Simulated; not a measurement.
# SnB2O6Cd, a composed functional: a self-consistent calculation at fixed positions

Program: an electronic-structure code (development build), plane waves with its own PAW datasets. The cell is a known structure type with other elements put in, at an estimated volume, with no exact symmetry. It was generated, and needn't be a real material.

## Input

Lengths are in Å, energies in eV and positions fractional. Keys for the starting density, mixing and convergence are left out.

```yaml
crystal:
  lattice:
    - [2.361269, 4.10426786, -0.02583536]
    - [-2.31798818, 4.07927962, -0.02845789]
    - [-2.32964221, 1.31828489, 4.88767836]
  atoms:
    - { symbol: Sn, position: [0.499018, 0.997285, 0.498939] }
    - { symbol: B, position: [0.267499, 0.458267, 0.814279] }
    - { symbol: B, position: [0.727873, 0.540447, 0.190524] }
    - { symbol: O, position: [0.527001, 0.236105, 0.737614] }
    - { symbol: O, position: [0.230412, 0.781143, 0.736781] }
    - { symbol: O, position: [0.974853, 0.495982, 0.735079] }
    - { symbol: O, position: [0.478825, 0.76, 0.266123] }
    - { symbol: O, position: [0.759445, 0.212448, 0.264186] }
    - { symbol: O, position: [0.025258, 0.497144, 0.263732] }
    - { symbol: Cd, position: [0.00438, 0.00276, 0.002806] }
kpoints:
  mp_grid: { grid: [5, 5, 4], shift: [0.0, 0.5, 0.0] }
magnetization:
  spin_polarized: false
scf:
  occupations: { method: fermi_dirac }
  lower_state_search: "off"
hamiltonian:
  pseudopotentials: { kind: paw }
  xc: { exchange: { pbe: 0.57, b88: 0.43 }, correlation: pbe }
basis:
  ecutwfc: 420
```

## Result

- Free energy: -18015.4155 eV per cell, -1801.5415 eV per atom (its zero depends on the PAW datasets)
- Energy extrapolated to zero smearing: -18015.4155 eV per cell
- Valence electrons: 76
- k-points at the start of the run: 51
- Spin: not polarised

Electrons near each atom are the smooth valence density's integral over a sphere (radii in Å: Sn 1.40, B 1.15, O 0.95, Cd 1.40). The spheres may overlap, only waves up to 11 Å⁻¹ are summed, and the values aren't ionic charges.

| Atom | Electrons |
|---|---|
| Sn 1 | 12.49 |
| B 2 | 5.85 |
| B 3 | 5.82 |
| O 4 | 5.93 |
| O 5 | 5.98 |
| O 6 | 5.95 |
| O 7 | 5.99 |
| O 8 | 5.95 |
| O 9 | 5.94 |
| Cd 10 | 19.24 |

Long-wave Fourier components of the smooth valence density, as its integral over the cell times exp(-iG·r), in electrons:

| h k l | d, Å | Re | Im |
|---|---|---|---|
| 0 0 1 | 4.898 | 4.62 | -0.36 |
| 1 1 0 | 3.955 | 6.36 | -0.61 |
| 1 0 0 | 3.926 | 6.49 | -0.28 |
| 0 1 1 | 3.891 | 6.43 | -0.90 |
| 1 0 -1 | 3.576 | 14.3 | -0.60 |
| 1 1 1 | 3.554 | 14.0 | -0.41 |
| 0 1 0 | 3.554 | 14.1 | -0.28 |
| 1 1 -1 | 2.752 | 28.0 | -0.22 |
| 1 0 1 | 2.723 | 27.5 | -0.22 |
| 0 1 2 | 2.708 | 27.5 | -0.24 |
| 0 0 2 | 2.449 | -5.96 | -0.11 |
| 1 0 -2 | 2.391 | 4.15 | 0.22 |
| 0 1 -1 | 2.386 | 4.27 | -0.08 |
| 1 1 2 | 2.372 | 4.25 | -1.28 |

This state isn't known to be the ground state.
